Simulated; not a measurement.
# TaPd3, PBE: a self-consistent calculation at fixed positions

Program: an electronic-structure code (development build), plane waves with its own PAW datasets. The cell is a known structure type with other elements put in, at an estimated volume. It was generated, and needn't be a real material.

## Input

Lengths are in Å, energies in eV and positions fractional. Keys for the starting density, mixing and convergence are left out.

```yaml
crystal:
  lattice:
    - [0.0, 3.81416, 0.0]
    - [3.81416, 0.0, 0.0]
    - [1.90708, 1.90708, -4.240041]
  atoms:
    - { symbol: Ta, position: [0.5, 0.5, 0.0] }
    - { symbol: Pd, position: [0.0, 0.0, 0.0] }
    - { symbol: Pd, position: [0.75, 0.25, 0.5] }
    - { symbol: Pd, position: [0.25, 0.75, 0.5] }
kpoints:
  mp_grid: { grid: [5, 5, 4], shift: [0.0, 0.0, 0.5] }
magnetization:
  spin_polarized: false
scf:
  occupations: { method: fermi_dirac }
  lower_state_search: "off"
hamiltonian:
  pseudopotentials: { kind: paw }
  xc: pbe
basis:
  ecutwfc: 420
```

## Result

- Free energy: -30852.6488 eV per cell, -7713.1622 eV per atom (its zero depends on the PAW datasets)
- Energy extrapolated to zero smearing: -30852.6266 eV per cell
- Valence electrons: 67
- k-points at the start of the run: 30
- Spin: not polarised

Electrons near each atom are the smooth valence density's integral over a sphere (radii in Å: Ta 1.40, Pd 1.40). The spheres may overlap, only waves up to 11 Å⁻¹ are summed, and the values aren't ionic charges.

| Atom | Electrons |
|---|---|
| Ta 1 | 11.08 |
| Pd 2 | 17.55 |
| Pd 3 | 17.49 |
| Pd 4 | 17.49 |

Long-wave Fourier components of the smooth valence density, as its integral over the cell times exp(-iG·r), in electrons:

| h k l | d, Å | Re | Im |
|---|---|---|---|
| 0 0 1 | 4.240 | -5.46 | 0.00 |
| 0 1 0 | 3.478 | 5.34 | 0.00 |
| 0 1 1 | 3.478 | 5.34 | 0.00 |
| 1 0 0 | 3.478 | 5.34 | 0.00 |
| 1 0 1 | 3.478 | 5.34 | 0.00 |
| 1 1 1 | 2.697 | -4.96 | 0.00 |
| 1 -1 0 | 2.697 | -4.96 | 0.00 |
| 1 1 0 | 2.276 | 30.7 | 0.00 |
| 1 1 2 | 2.276 | 30.7 | 0.00 |
| 1 -1 1 | 2.276 | 30.7 | 0.00 |
| 1 -1 -1 | 2.276 | 30.7 | 0.00 |
| 0 1 2 | 2.271 | 4.46 | 0.00 |
| 0 1 -1 | 2.271 | 4.46 | 0.00 |
| 1 0 2 | 2.271 | 4.46 | 0.00 |

This state isn't known to be the ground state.
